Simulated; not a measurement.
# Ca4Ir4Pb2, r2SCAN with spin-orbit coupling: a self-consistent calculation at fixed positions

Program: an electronic-structure code (development build), plane waves with its own PAW datasets. The cell is a known structure type with other elements put in, then strained and with its atoms displaced. It was generated, and needn't be a real material.

## Input

Lengths are in Å, energies in eV and positions fractional. Keys for the starting density, mixing and convergence are left out.

```yaml
crystal:
  lattice:
    - [7.869092, -0.186505, -0.117788]
    - [-0.186505, 7.636941, -0.07901]
    - [-0.056057, -0.037602, 3.684937]
  atoms:
    - { symbol: Ca, position: [0.173993, 0.672147, 0.527659] }
    - { symbol: Ca, position: [0.330087, 0.176726, 0.485981] }
    - { symbol: Ca, position: [0.81493, 0.328014, 0.509035] }
    - { symbol: Ca, position: [0.672122, 0.830827, 0.486869] }
    - { symbol: Ir, position: [0.618685, 0.129949, 0.022343] }
    - { symbol: Ir, position: [0.874872, 0.611997, 0.000703] }
    - { symbol: Ir, position: [0.381135, 0.877468, 0.998908] }
    - { symbol: Ir, position: [0.131893, 0.368788, 0.023244] }
    - { symbol: Pb, position: [0.993898, 0.003743, 0.980621] }
    - { symbol: Pb, position: [0.500299, 0.513296, 0.010476] }
kpoints:
  mp_grid: { grid: [3, 3, 5], shift: [0.5, 0.5, 0.0] }
magnetization:
  noncollinear: true
  spin_orbit: true
scf:
  occupations: { method: fermi_dirac, width: 0.0159 }
hamiltonian:
  pseudopotentials: { kind: paw_fr }
  xc: r2scan
basis:
  ecutwfc: 500
```

## Result

- Free energy: -78755.8738 eV per cell, -7875.5874 eV per atom (its zero depends on the PAW datasets)
- Energy extrapolated to zero smearing: -78755.8671 eV per cell
- Valence electrons: 136
- k-points at the start of the run: 23
- Spin: spinor wavefunctions, with every site's spin moment under 0.01 μB

Electrons near each atom are the smooth valence density's integral over a sphere (radii in Å: Ca 1.40, Ir 1.40, Pb 1.40). The spheres may overlap, only waves up to 11 Å⁻¹ are summed, and the values aren't ionic charges.

| Atom | Electrons |
|---|---|
| Ca 1 | 8.62 |
| Ca 2 | 8.63 |
| Ca 3 | 8.67 |
| Ca 4 | 8.59 |
| Ir 5 | 15.96 |
| Ir 6 | 15.88 |
| Ir 7 | 15.94 |
| Ir 8 | 15.88 |
| Pb 9 | 12.06 |
| Pb 10 | 12.09 |

Long-wave Fourier components of the smooth valence density, as its integral over the cell times exp(-iG·r), in electrons:

| h k l | d, Å | Re | Im |
|---|---|---|---|
| 1 0 0 | 7.859 | -2.21 | 0.36 |
| 0 1 0 | 7.629 | -0.67 | -1.32 |
| 1 -1 0 | 5.612 | -13.5 | 0.51 |
| 1 1 0 | 5.346 | -13.7 | -1.08 |
| 2 0 0 | 3.930 | 3.53 | 0.25 |
| 0 2 0 | 3.814 | 3.87 | -1.46 |
| 0 0 1 | 3.683 | 39.0 | -2.48 |
| 2 -1 0 | 3.565 | 16.9 | -1.63 |
| 1 -2 0 | 3.499 | -11.9 | 1.61 |
| 2 1 0 | 3.426 | -11.4 | 1.88 |
| 1 0 -1 | 3.375 | -0.90 | -2.96 |
| 1 2 0 | 3.368 | 14.4 | 2.21 |
| 0 1 -1 | 3.345 | 2.52 | -0.96 |
| 1 0 1 | 3.296 | 0.11 | 2.36 |

A later search on this cell and these settings reached a lower state, so the state above isn't the ground state.
